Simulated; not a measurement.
# Mg4Cu2Ce2, BLYP: a self-consistent calculation at fixed positions

Program: an electronic-structure code (development build), plane waves with its own PAW datasets. The cell is strained, with displaced atoms. It was generated, and needn't be a real material.

## Input

Lengths are in Å, energies in eV and positions fractional. Keys for the starting density, mixing and convergence are left out.

```yaml
crystal:
  lattice:
    - [-3.609141, 0.000422, 3.621281]
    - [3.601144, 0.003823, 3.613283]
    - [0.003401, 7.251583, 0.004245]
  atoms:
    - { symbol: Mg, position: [0.965728, 0.461608, 0.250664] }
    - { symbol: Mg, position: [0.469495, 0.000647, 0.774832] }
    - { symbol: Mg, position: [0.011738, 0.536125, 0.766983] }
    - { symbol: Mg, position: [0.520471, 0.997647, 0.246311] }
    - { symbol: Cu, position: [0.969416, 0.018926, 0.510576], spin: 1.0 }
    - { symbol: Cu, position: [0.51379, 0.499069, 0.969878], spin: -1.0 }
    - { symbol: Ce, position: [0.978856, 0.006597, 0.009849], spin: 1.0 }
    - { symbol: Ce, position: [0.497834, 0.520962, 0.494091], spin: -1.0 }
kpoints:
  mp_grid: { grid: [4, 4, 3], shift: [0.0, 0.5, 0.5] }
magnetization:
  spin_polarized: true
scf:
  occupations: { method: fermi_dirac, width: 0.0165 }
hamiltonian:
  pseudopotentials: { kind: paw }
  xc: blyp
basis:
  ecutwfc: 420
```

## Result

- Free energy: -34163.9858 eV per cell, -4270.4982 eV per atom (its zero depends on the PAW datasets)
- Energy extrapolated to zero smearing: -34163.9828 eV per cell
- Valence electrons: 102
- k-points at the start of the run: 24
- Spin: collinear
- Total spin moment of the cell: about 0.0 μB

Electrons near each atom are the smooth valence density's integral over a sphere (radii in Å: Mg 1.40, Cu 1.40, Ce 1.40). The spheres may overlap, only waves up to 11 Å⁻¹ are summed, and the values aren't ionic charges. The spin moments are the program's own, from other spheres that don't overlap.

| Atom | Electrons | Spin moment, μB |
|---|---|---|
| Mg 1 | 8.98 | 0.00 |
| Mg 2 | 8.96 | 0.00 |
| Mg 3 | 8.95 | 0.00 |
| Mg 4 | 9.01 | 0.00 |
| Cu 5 | 18.20 | 0.01 |
| Cu 6 | 18.23 | 0.01 |
| Ce 7 | 9.46 | 0.93 |
| Ce 8 | 9.39 | -1.01 |

Long-wave Fourier components of the smooth valence density, as its integral over the cell times exp(-iG·r), in electrons:

| h k l | d, Å | Re | Im |
|---|---|---|---|
| 0 0 1 | 7.252 | 2.32 | 3.44 |
| 1 0 0 | 5.113 | -0.30 | 6.48 |
| 0 1 0 | 5.101 | 0.44 | -1.42 |
| 1 0 1 | 4.179 | -14.4 | -2.90 |
| 1 0 -1 | 4.178 | -23.4 | 0.90 |
| 0 1 1 | 4.175 | -21.4 | -1.44 |
| 0 1 -1 | 4.169 | -14.5 | 3.11 |
| 0 0 2 | 3.626 | 12.0 | 7.16 |
| 1 1 0 | 3.617 | 13.9 | -1.96 |
| 1 -1 0 | 3.605 | 12.0 | 3.90 |
| 1 1 1 | 3.238 | -5.33 | 1.96 |
| 1 1 -1 | 3.235 | 0.80 | -4.29 |
| 1 -1 -1 | 3.229 | -5.48 | -9.72 |
| 1 -1 1 | 3.227 | 2.16 | -2.59 |

This state isn't known to be the ground state. An open f shell has many self-consistent states, and a run often ends in a higher one.
